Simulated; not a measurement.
# Os2CaAl2, PBEsol: a self-consistent calculation at fixed positions

Program: an electronic-structure code (development build), plane waves with its own PAW datasets. The cell is a known structure type with other elements put in, at an estimated volume. It was generated, and needn't be a real material.

## Input

Lengths are in Å, energies in eV and positions fractional. Keys for the starting density, mixing and convergence are left out.

```yaml
crystal:
  lattice:
    - [0.0, 4.233693, 0.0]
    - [4.233693, 0.0, 0.0]
    - [2.116846, 2.116846, -5.450459]
  atoms:
    - { symbol: Os, position: [0.38767, 0.38767, 0.22466] }
    - { symbol: Os, position: [0.61233, 0.61233, 0.77534] }
    - { symbol: Ca, position: [0.0, 0.0, 0.0] }
    - { symbol: Al, position: [0.75, 0.25, 0.5] }
    - { symbol: Al, position: [0.25, 0.75, 0.5] }
kpoints:
  mp_grid: { grid: [5, 5, 4], shift: [0.5, 0.5, 0.0] }
magnetization:
  spin_polarized: false
scf:
  occupations: { method: gaussian, width: 0.1278 }
  lower_state_search: "off"
hamiltonian:
  pseudopotentials: { kind: paw }
  xc: pbesol
basis:
  ecutwfc: 420
```

## Result

- Free energy: -25345.0556 eV per cell, -5069.0111 eV per atom (its zero depends on the PAW datasets)
- Energy extrapolated to zero smearing: -25345.0500 eV per cell
- Valence electrons: 48
- k-points at the start of the run: 33
- Spin: not polarised

Electrons near each atom are the smooth valence density's integral over a sphere (radii in Å: Os 1.40, Ca 1.40, Al 1.40). The spheres may overlap, only waves up to 11 Å⁻¹ are summed, and the values aren't ionic charges.

| Atom | Electrons |
|---|---|
| Os 1 | 14.94 |
| Os 2 | 14.94 |
| Ca 3 | 8.45 |
| Al 4 | 2.32 |
| Al 5 | 2.32 |

Long-wave Fourier components of the smooth valence density, as its integral over the cell times exp(-iG·r), in electrons:

| h k l | d, Å | Re | Im |
|---|---|---|---|
| 0 0 1 | 5.450 | 8.59 | 0.00 |
| 0 1 0 | 3.946 | -10.5 | 0.00 |
| 0 1 1 | 3.946 | -10.5 | 0.00 |
| 1 0 0 | 3.946 | -10.5 | 0.00 |
| 1 0 1 | 3.946 | -10.5 | 0.00 |
| 1 -1 0 | 2.994 | 22.6 | 0.00 |
| 1 1 1 | 2.994 | 22.6 | 0.00 |
| 0 1 2 | 2.757 | 13.9 | 0.00 |
| 0 1 -1 | 2.757 | 13.9 | 0.00 |
| 1 0 2 | 2.757 | 13.9 | 0.00 |
| 1 0 -1 | 2.757 | 13.9 | 0.00 |
| 0 0 2 | 2.725 | -9.98 | 0.00 |
| 1 -1 1 | 2.624 | 7.86 | 0.00 |
| 1 -1 -1 | 2.624 | 7.86 | 0.00 |

This state isn't known to be the ground state.
